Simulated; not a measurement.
# Pt23Pb8, a composed functional: a self-consistent calculation at fixed positions

Program: an electronic-structure code (development build), plane waves with its own PAW datasets. The cell is a crystal's, with a point defect. It was generated, and needn't be a real material.

## Input

Lengths are in Å, energies in eV and positions fractional. Keys for the starting density, mixing and convergence are left out.

```yaml
crystal:
  lattice:
    - [7.921317, 0.057631, -0.024052]
    - [0.045605, 7.845213, 3.803286]
    - [-0.024052, -0.24646, 8.099491]
  atoms:
    - { symbol: Pt, position: [0.992518, 0.24218, 0.119636] }
    - { symbol: Pt, position: [0.0062, 0.242655, 0.626931] }
    - { symbol: Pt, position: [0.994814, 0.748402, 0.379744] }
    - { symbol: Pt, position: [0.991985, 0.747578, 0.870202] }
    - { symbol: Pt, position: [0.495293, 0.250597, 0.123301] }
    - { symbol: Pt, position: [0.510141, 0.256405, 0.634811] }
    - { symbol: Pt, position: [0.490708, 0.752266, 0.866288] }
    - { symbol: Pt, position: [0.251649, 0.008576, 0.258034] }
    - { symbol: Pt, position: [0.249777, 0.002282, 0.751213] }
    - { symbol: Pt, position: [0.252692, 0.502461, 0.998504] }
    - { symbol: Pt, position: [0.246758, 0.513401, 0.493628] }
    - { symbol: Pt, position: [0.747785, 0.993609, 0.255929] }
    - { symbol: Pt, position: [0.756667, 0.000851, 0.74313] }
    - { symbol: Pt, position: [0.760275, 0.502455, 0.99839] }
    - { symbol: Pt, position: [0.751684, 0.499737, 0.49588] }
    - { symbol: Pt, position: [0.270705, 0.240156, 0.386217] }
    - { symbol: Pt, position: [0.250746, 0.249545, 0.881112] }
    - { symbol: Pt, position: [0.245081, 0.749699, 0.121674] }
    - { symbol: Pt, position: [0.243149, 0.759137, 0.624223] }
    - { symbol: Pt, position: [0.736007, 0.245223, 0.375055] }
    - { symbol: Pt, position: [0.754935, 0.260758, 0.873457] }
    - { symbol: Pt, position: [0.748858, 0.748675, 0.131834] }
    - { symbol: Pt, position: [0.756237, 0.75453, 0.627681] }
    - { symbol: Pb, position: [0.000383, 0.995597, 0.993763] }
    - { symbol: Pb, position: [0.003501, 0.988762, 0.507157] }
    - { symbol: Pb, position: [0.996699, 0.487524, 0.251717] }
    - { symbol: Pb, position: [0.006772, 0.49967, 0.746281] }
    - { symbol: Pb, position: [0.491989, 0.002404, 0.001748] }
    - { symbol: Pb, position: [0.497379, 0.006031, 0.497723] }
    - { symbol: Pb, position: [0.497184, 0.495414, 0.250238] }
    - { symbol: Pb, position: [0.499064, 0.492171, 0.757191] }
kpoints:
  mp_grid: { grid: [3, 3, 3], shift: [0.0, 0.0, 0.5] }
magnetization:
  spin_polarized: false
scf:
  occupations: { method: fermi_dirac }
  lower_state_search: "off"
hamiltonian:
  pseudopotentials: { kind: paw }
  xc: { exchange: { rpbe: 0.53, b88: 0.47 }, correlation: pbesol }
basis:
  ecutwfc: 420
```

## Result

- Free energy: -384596.7412 eV per cell, -12406.3465 eV per atom (its zero depends on the PAW datasets)
- Energy extrapolated to zero smearing: -384596.6004 eV per cell
- Valence electrons: 526
- k-points at the start of the run: 14
- Spin: not polarised

Electrons near each atom are the smooth valence density's integral over a sphere (radii in Å: Pt 1.40, Pb 1.40). The spheres may overlap, only waves up to 11 Å⁻¹ are summed, and the values aren't ionic charges.

| Atom | Electrons |
|---|---|
| Pt 1 | 17.15 |
| Pt 2 | 17.14 |
| Pt 3 | 17.17 |
| Pt 4 | 17.24 |
| Pt 5 | 17.22 |
| Pt 6 | 17.19 |
| Pt 7 | 17.11 |
| Pt 8 | 17.15 |
| Pt 9 | 17.22 |
| Pt 10 | 17.17 |
| Pt 11 | 17.09 |
| Pt 12 | 17.11 |
| Pt 13 | 17.17 |
| Pt 14 | 17.18 |
| Pt 15 | 17.10 |
| Pt 16 | 17.22 |
| Pt 17 | 17.21 |
| Pt 18 | 17.10 |
| Pt 19 | 17.20 |
| Pt 20 | 17.17 |
| Pt 21 | 17.18 |
| Pt 22 | 17.09 |
| Pt 23 | 17.16 |
| Pb 24 | 12.32 |
| Pb 25 | 12.40 |
| Pb 26 | 12.28 |
| Pb 27 | 12.35 |
| Pb 28 | 12.28 |
| Pb 29 | 12.36 |
| Pb 30 | 12.28 |
| Pb 31 | 12.33 |

Long-wave Fourier components of the smooth valence density, as its integral over the cell times exp(-iG·r), in electrons:

| h k l | d, Å | Re | Im |
|---|---|---|---|
| 0 1 0 | 7.957 | 2.42 | -16.6 |
| 1 0 0 | 7.921 | 16.8 | -0.56 |
| 0 0 1 | 7.395 | 9.14 | 14.6 |
| 0 1 1 | 7.038 | -16.0 | 8.55 |
| 1 1 0 | 5.654 | 0.54 | 19.0 |
| 1 -1 0 | 5.574 | 0.46 | -24.4 |
| 1 0 -1 | 5.437 | -11.1 | 3.97 |
| 1 0 1 | 5.375 | -8.13 | -6.98 |
| 1 1 1 | 5.266 | 11.5 | -10.7 |
| 1 -1 -1 | 5.257 | 11.1 | 13.0 |
| 0 1 -1 | 4.566 | 6.00 | 6.66 |
| 0 2 1 | 4.316 | -15.6 | -10.4 |
| 0 1 2 | 4.044 | -17.6 | -3.46 |
| 1 1 -1 | 3.982 | -10.4 | -17.1 |

This state isn't known to be the ground state.
